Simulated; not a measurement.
# HoN, a composed functional: a self-consistent calculation at fixed positions

Program: an electronic-structure code (development build), plane waves with its own PAW datasets. The cell matches entry 9008644 of the Crystallography Open Database, at 0.995 times its volume per atom.

## Input

Lengths are in Å, energies in eV and positions fractional. Keys for the starting density, mixing and convergence are left out.

```yaml
crystal:
  lattice:
    - [0.0, 2.432618, 2.432618]
    - [2.432618, 0.0, 2.432618]
    - [2.432618, 2.432618, 0.0]
  atoms:
    - { symbol: Ho, position: [0.0, 0.0, 0.0] }
    - { symbol: "N", position: [0.5, 0.5, 0.5] }
kpoints:
  mp_grid: { grid: [6, 6, 6], shift: [0.0, 0.0, 0.0] }
magnetization:
  spin_polarized: false
scf:
  occupations: { method: gaussian, width: 0.0512 }
  lower_state_search: "off"
hamiltonian:
  pseudopotentials: { kind: paw }
  xc: { exchange: rpbe, correlation: pbe }
basis:
  ecutwfc: 420
```

## Result

- Free energy: -11716.1585 eV per cell, -5858.0793 eV per atom (its zero depends on the PAW datasets)
- Energy extrapolated to zero smearing: -11716.1432 eV per cell
- Valence electrons: 26
- k-points at the start of the run: 16
- Spin: not polarised

Electrons near each atom are the smooth valence density's integral over a sphere (radii in Å: Ho 1.40, N 1.02). The spheres may overlap, only waves up to 11 Å⁻¹ are summed, and the values aren't ionic charges.

| Atom | Electrons |
|---|---|
| Ho 1 | 19.09 |
| N 2 | 4.79 |

Long-wave Fourier components of the smooth valence density, as its integral over the cell times exp(-iG·r), in electrons:

| h k l | d, Å | Re | Im |
|---|---|---|---|
| 0 0 1 | 2.809 | 9.65 | 0.00 |
| 0 1 0 | 2.809 | 9.65 | 0.00 |
| 1 0 0 | 2.809 | 9.65 | 0.00 |
| 1 1 1 | 2.809 | 9.65 | 0.00 |
| 0 1 1 | 2.433 | 14.3 | 0.00 |
| 1 0 1 | 2.433 | 14.3 | 0.00 |
| 1 1 0 | 2.433 | 14.3 | 0.00 |
| 0 1 -1 | 1.720 | 9.02 | 0.00 |
| 1 0 -1 | 1.720 | 9.02 | 0.00 |
| 1 1 2 | 1.720 | 9.02 | 0.00 |
| 1 2 1 | 1.720 | 9.02 | 0.00 |
| 1 -1 0 | 1.720 | 9.02 | 0.00 |
| 2 1 1 | 1.720 | 9.02 | 0.00 |
| 0 1 2 | 1.467 | 4.82 | 0.00 |

This state isn't known to be the ground state.
